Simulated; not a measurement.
# Y2As2, r2SCAN: a self-consistent calculation at fixed positions

Program: an electronic-structure code (development build), plane waves with its own PAW datasets. The cell is strained, with displaced atoms. It was generated, and needn't be a real material.

## Input

Lengths are in Å, energies in eV and positions fractional. Keys for the starting density, mixing and convergence are left out.

```yaml
crystal:
  lattice:
    - [-2.875159, 0.002486, 2.87685]
    - [2.865938, 0.002508, 2.86763]
    - [2.2e-05, 5.740391, 0.004993]
  atoms:
    - { symbol: "Y", position: [0.041425, 0.004596, 0.483846] }
    - { symbol: "Y", position: [0.483943, 0.557997, 0.96175] }
    - { symbol: As, position: [0.067162, 0.077381, 0.007508] }
    - { symbol: As, position: [0.608151, 0.514249, 0.513083] }
kpoints:
  mp_grid: { grid: [5, 5, 3], shift: [0.5, 0.0, 0.0] }
magnetization:
  spin_polarized: false
scf:
  occupations: { method: fermi_dirac }
  lower_state_search: "off"
hamiltonian:
  pseudopotentials: { kind: paw }
  xc: r2scan
basis:
  ecutwfc: 500
```

## Result

- Free energy: -17454.9203 eV per cell, -4363.7301 eV per atom (its zero depends on the PAW datasets)
- Energy extrapolated to zero smearing: -17454.9199 eV per cell
- Valence electrons: 52
- k-points at the start of the run: 38
- Spin: not polarised

Electrons near each atom are the smooth valence density's integral over a sphere (radii in Å: Y 1.40, As 1.40). The spheres may overlap, only waves up to 11 Å⁻¹ are summed, and the values aren't ionic charges.

| Atom | Electrons |
|---|---|
| Y 1 | 8.91 |
| Y 2 | 8.97 |
| As 3 | 14.41 |
| As 4 | 14.41 |

Long-wave Fourier components of the smooth valence density, as the integral over the cell of the density times exp(-iG·r), in electrons:

| h k l | d, Å | Re | Im |
|---|---|---|---|
| 0 0 1 | 5.740 | -0.15 | 1.65 |
| 1 0 0 | 4.067 | 1.40 | 0.12 |
| 0 1 0 | 4.054 | -0.89 | -2.26 |
| 1 0 1 | 3.321 | 6.25 | -13.5 |
| 1 0 -1 | 3.317 | 7.84 | -7.23 |
| 0 1 1 | 3.313 | 8.43 | -7.10 |
| 0 1 -1 | 3.310 | 10.1 | -0.61 |
| 1 1 0 | 2.872 | 22.6 | -17.4 |
| 1 -1 0 | 2.870 | 27.3 | -3.81 |
| 0 0 2 | 2.870 | 28.8 | 0.71 |
| 1 1 1 | 2.570 | -0.65 | 0.14 |
| 1 -1 -1 | 2.567 | 1.21 | 7.70 |
| 1 -1 1 | 2.567 | 0.98 | 9.13 |
| 1 1 -1 | 2.567 | -1.33 | -1.57 |

This state isn't known to be the ground state.
